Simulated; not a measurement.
# O6B2Tl6, PBE: a self-consistent calculation at fixed positions

Program: an electronic-structure code (development build), plane waves with its own PAW datasets. The cell is disordered. It was generated, and needn't be a real material.

## Input

Lengths are in Å, energies in eV and positions fractional. Keys for the starting density, mixing and convergence are left out.

```yaml
crystal:
  lattice:
    - [6.052489, 0.213018, -4.459622]
    - [-0.957453, 7.322446, -1.381046]
    - [1.327161, 0.64588, 6.046943]
  atoms:
    - { symbol: O, position: [0.288648, 0.714779, 0.217475] }
    - { symbol: O, position: [0.920137, 0.400578, 0.689696] }
    - { symbol: O, position: [0.655872, 0.114186, 0.501462] }
    - { symbol: O, position: [0.782658, 0.190795, 0.885552] }
    - { symbol: O, position: [0.266961, 0.745451, 0.773808] }
    - { symbol: O, position: [0.187123, 0.950353, 0.384349] }
    - { symbol: B, position: [0.507494, 0.953702, 0.691663] }
    - { symbol: B, position: [0.96601, 0.641112, 0.479033] }
    - { symbol: Tl, position: [0.653787, 0.376217, 0.210179] }
    - { symbol: Tl, position: [0.555902, 0.533954, 0.68159] }
    - { symbol: Tl, position: [0.93616, 0.843315, 0.89577] }
    - { symbol: Tl, position: [0.23219, 0.158041, 0.849328] }
    - { symbol: Tl, position: [0.621278, 0.825515, 0.163424] }
    - { symbol: Tl, position: [0.133235, 0.318351, 0.321258] }
kpoints:
  mp_grid: { grid: [3, 3, 3], shift: [0.5, 0.0, 0.0] }
magnetization:
  spin_polarized: false
scf:
  occupations: { method: fermi_dirac }
  lower_state_search: "off"
hamiltonian:
  pseudopotentials: { kind: paw }
  xc: pbe
basis:
  ecutwfc: 420
```

## Result

- Free energy: -72355.2080 eV per cell, -5168.2291 eV per atom (its zero depends on the PAW datasets)
- Energy extrapolated to zero smearing: -72355.0236 eV per cell
- Valence electrons: 120
- k-points at the start of the run: 14
- Spin: not polarised

Electrons near each atom are the smooth valence density's integral over a sphere (radii in Å: O 0.95, B 1.15, Tl 1.40). The spheres may overlap, only waves up to 11 Å⁻¹ are summed, and the values aren't ionic charges.

| Atom | Electrons |
|---|---|
| O 1 | 5.22 |
| O 2 | 5.28 |
| O 3 | 5.25 |
| O 4 | 5.26 |
| O 5 | 5.28 |
| O 6 | 5.24 |
| B 7 | 1.87 |
| B 8 | 1.91 |
| Tl 9 | 11.14 |
| Tl 10 | 11.12 |
| Tl 11 | 11.10 |
| Tl 12 | 11.10 |
| Tl 13 | 11.11 |
| Tl 14 | 11.10 |

Long-wave Fourier components of the smooth valence density, as the integral over the cell of the density times exp(-iG·r), in electrons:

| h k l | d, Å | Re | Im |
|---|---|---|---|
| 0 1 0 | 7.471 | 0.34 | -2.46 |
| 1 0 0 | 6.888 | -2.71 | 2.98 |
| 0 0 1 | 5.673 | 4.90 | 2.99 |
| 1 0 -1 | 5.620 | 2.05 | -1.26 |
| 1 -1 0 | 5.086 | 4.08 | -0.80 |
| 1 1 0 | 5.042 | 7.99 | -12.5 |
| 0 1 -1 | 4.751 | 9.65 | 5.04 |
| 1 1 -1 | 4.702 | 1.98 | -2.56 |
| 0 1 1 | 4.316 | 8.25 | 8.94 |
| 1 -1 -1 | 4.306 | 0.83 | -6.09 |
| 0 2 0 | 3.736 | -15.0 | 14.4 |
| 1 0 1 | 3.710 | 2.08 | 9.36 |
| 2 0 -1 | 3.666 | 18.8 | 1.78 |
| 2 0 0 | 3.444 | -12.7 | -22.2 |

This state isn't known to be the ground state.
